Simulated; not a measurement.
# ClHg2O4Yb, LDA +U: a self-consistent calculation at fixed positions

Program: an electronic-structure code (development build), plane waves with its own PAW datasets. The cell is a known structure type with other elements put in, at an estimated volume. It was generated, and needn't be a real material.

## Input

Lengths are in Å, energies in eV and positions fractional. Keys for the starting density, mixing and convergence are left out.

```yaml
crystal:
  lattice:
    - [3.726004, 0.0, 0.0]
    - [0.0, 3.726004, 0.0]
    - [0.0, 0.0, 8.622062]
  atoms:
    - { symbol: Cl, position: [0.0, 0.0, 0.5] }
    - { symbol: Hg, position: [0.5, 0.5, 0.7194] }
    - { symbol: Hg, position: [0.5, 0.5, 0.2806] }
    - { symbol: O, position: [0.5, 0.0, 0.847] }
    - { symbol: O, position: [0.0, 0.5, 0.847] }
    - { symbol: O, position: [0.5, 0.0, 0.153] }
    - { symbol: O, position: [0.0, 0.5, 0.153] }
    - { symbol: Yb, position: [0.0, 0.0, 0.0] }
kpoints:
  mp_grid: { grid: [5, 5, 2], shift: [0.0, 0.0, 0.0] }
magnetization:
  spin_polarized: true
scf:
  occupations: { method: fermi_dirac }
hamiltonian:
  pseudopotentials: { kind: paw }
  xc: lda
  hubbard:
    projectors: all-electron-ortho-atomic
    sites: [{ species: Yb, l: f, u_eff: 6.25 }]
    double_counting: amf
basis:
  ecutwfc: 420
```

## Result

- Free energy: -43869.4018 eV per cell, -5483.6752 eV per atom (its zero depends on the PAW datasets)
- Energy extrapolated to zero smearing: -43869.3354 eV per cell
- Valence electrons: 95
- k-points at the start of the run: 12
- Spin: collinear
- Total spin moment of the cell: about 0.9 μB

Electrons near each atom are the smooth valence density's integral over a sphere (radii in Å: Cl 1.28, Hg 1.40, O 0.95, Yb 1.40). The spheres may overlap, only waves up to 11 Å⁻¹ are summed, and the values aren't ionic charges. The spin moments are the program's own, from other spheres that don't overlap.

| Atom | Electrons | Spin moment, μB |
|---|---|---|
| Cl 1 | 6.06 | 0.00 |
| Hg 2 | 18.60 | 0.00 |
| Hg 3 | 18.60 | 0.00 |
| O 4 | 5.60 | -0.02 |
| O 5 | 5.60 | -0.02 |
| O 6 | 5.60 | -0.02 |
| O 7 | 5.60 | -0.02 |
| Yb 8 | 22.19 | 0.98 |

Eigenvalues of the Hubbard occupation matrices (spin up; spin down):

- Yb 8 4f: 0.99 1.00 1.00 1.00 1.00 1.00 1.00; 0.02 1.00 1.00 1.00 1.00 1.00 1.00

Long-wave Fourier components of the smooth valence density, as its integral over the cell times exp(-iG·r), in electrons:

| h k l | d, Å | Re | Im |
|---|---|---|---|
| 0 0 1 | 8.622 | 22.3 | 0.00 |
| 0 0 2 | 4.311 | -11.7 | 0.00 |
| 0 1 0 | 3.726 | -6.02 | 0.00 |
| 1 0 0 | 3.726 | -6.02 | 0.00 |
| 0 1 1 | 3.420 | 18.7 | 0.00 |
| 0 1 -1 | 3.420 | 18.7 | 0.00 |
| 1 0 1 | 3.420 | 18.7 | 0.00 |
| 1 0 -1 | 3.420 | 18.7 | 0.00 |
| 0 0 3 | 2.874 | 8.98 | 0.00 |
| 0 1 2 | 2.819 | 40.7 | 0.00 |
| 0 1 -2 | 2.819 | 40.7 | 0.00 |
| 1 0 2 | 2.819 | 40.7 | 0.00 |
| 1 0 -2 | 2.819 | 40.7 | 0.00 |
| 1 1 0 | 2.635 | 23.7 | 0.00 |

This state isn't known to be the ground state.
